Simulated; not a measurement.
# Au4Ca4Ge4, r2SCAN: a self-consistent calculation at fixed positions

Program: an electronic-structure code (development build), plane waves with its own PAW datasets. The cell is a known structure type with other elements put in, at an estimated volume. It was generated, and needn't be a real material.

## Input

Lengths are in Å, energies in eV and positions fractional. Keys for the starting density, mixing and convergence are left out.

```yaml
crystal:
  lattice:
    - [2.218238, 3.842099, 0.0]
    - [-2.218238, 3.842099, 0.0]
    - [0.0, 0.0, 15.772191]
  atoms:
    - { symbol: Au, position: [0.3333, 0.3334, 0.14441] }
    - { symbol: Au, position: [0.6666, 0.6667, 0.64441] }
    - { symbol: Au, position: [0.3333, 0.3334, 0.35559] }
    - { symbol: Au, position: [0.6667, 0.6667, 0.85559] }
    - { symbol: Ca, position: [0.0, 0.0, 0.0] }
    - { symbol: Ca, position: [0.0, 0.0, 0.5] }
    - { symbol: Ge, position: [0.3333, 0.3334, 0.6107] }
    - { symbol: Ge, position: [0.6666, 0.6667, 0.1107] }
    - { symbol: Ge, position: [0.3333, 0.3334, 0.8893] }
    - { symbol: Ge, position: [0.6667, 0.6667, 0.3893] }
    - { symbol: Ca, position: [0.0, 0.0, 0.25] }
    - { symbol: Ca, position: [0.0, 0.0, 0.75] }
kpoints:
  mp_grid: { grid: [5, 5, 2], shift: [0.0, 0.0, 0.0] }
magnetization:
  spin_polarized: false
scf:
  occupations: { method: fermi_dirac }
  lower_state_search: "off"
hamiltonian:
  pseudopotentials: { kind: paw }
  xc: r2scan
basis:
  ecutwfc: 500
```

## Result

- Free energy: -77160.4178 eV per cell, -6430.0348 eV per atom (its zero depends on the PAW datasets)
- Energy extrapolated to zero smearing: -77160.3214 eV per cell
- Valence electrons: 172
- k-points at the start of the run: 18
- Spin: not polarised

Electrons near each atom are the smooth valence density's integral over a sphere (radii in Å: Au 1.40, Ca 1.40, Ge 1.40). The spheres may overlap, only waves up to 11 Å⁻¹ are summed, and the values aren't ionic charges.

| Atom | Electrons |
|---|---|
| Au 1 | 17.96 |
| Au 2 | 17.96 |
| Au 3 | 17.96 |
| Au 4 | 17.96 |
| Ca 5 | 8.44 |
| Ca 6 | 8.44 |
| Ge 7 | 13.01 |
| Ge 8 | 13.01 |
| Ge 9 | 13.01 |
| Ge 10 | 13.01 |
| Ca 11 | 8.42 |
| Ca 12 | 8.42 |

Long-wave Fourier components of the smooth valence density, as the integral over the cell of the density times exp(-iG·r), in electrons:

| h k l | d, Å | Re | Im |
|---|---|---|---|
| 0 0 2 | 7.886 | -7.67 | 0.00 |
| 0 0 4 | 3.943 | -64.5 | 0.00 |
| 0 1 0 | 3.842 | -23.3 | 0.02 |
| 1 0 0 | 3.842 | -23.3 | -0.01 |
| 1 1 0 | 3.842 | -23.3 | 0.01 |
| 0 1 1 | 3.733 | -13.6 | 0.00 |
| 0 1 -1 | 3.733 | 13.6 | 0.00 |
| 1 0 1 | 3.733 | -13.6 | 0.00 |
| 1 0 -1 | 3.733 | 13.6 | 0.00 |
| 1 1 1 | 3.733 | 13.6 | 0.00 |
| 1 1 -1 | 3.733 | -13.6 | 0.00 |
| 0 1 2 | 3.454 | 2.51 | 0.00 |
| 0 1 -2 | 3.454 | 2.51 | 0.00 |
| 1 0 2 | 3.454 | 2.50 | 0.01 |

This state isn't known to be the ground state.
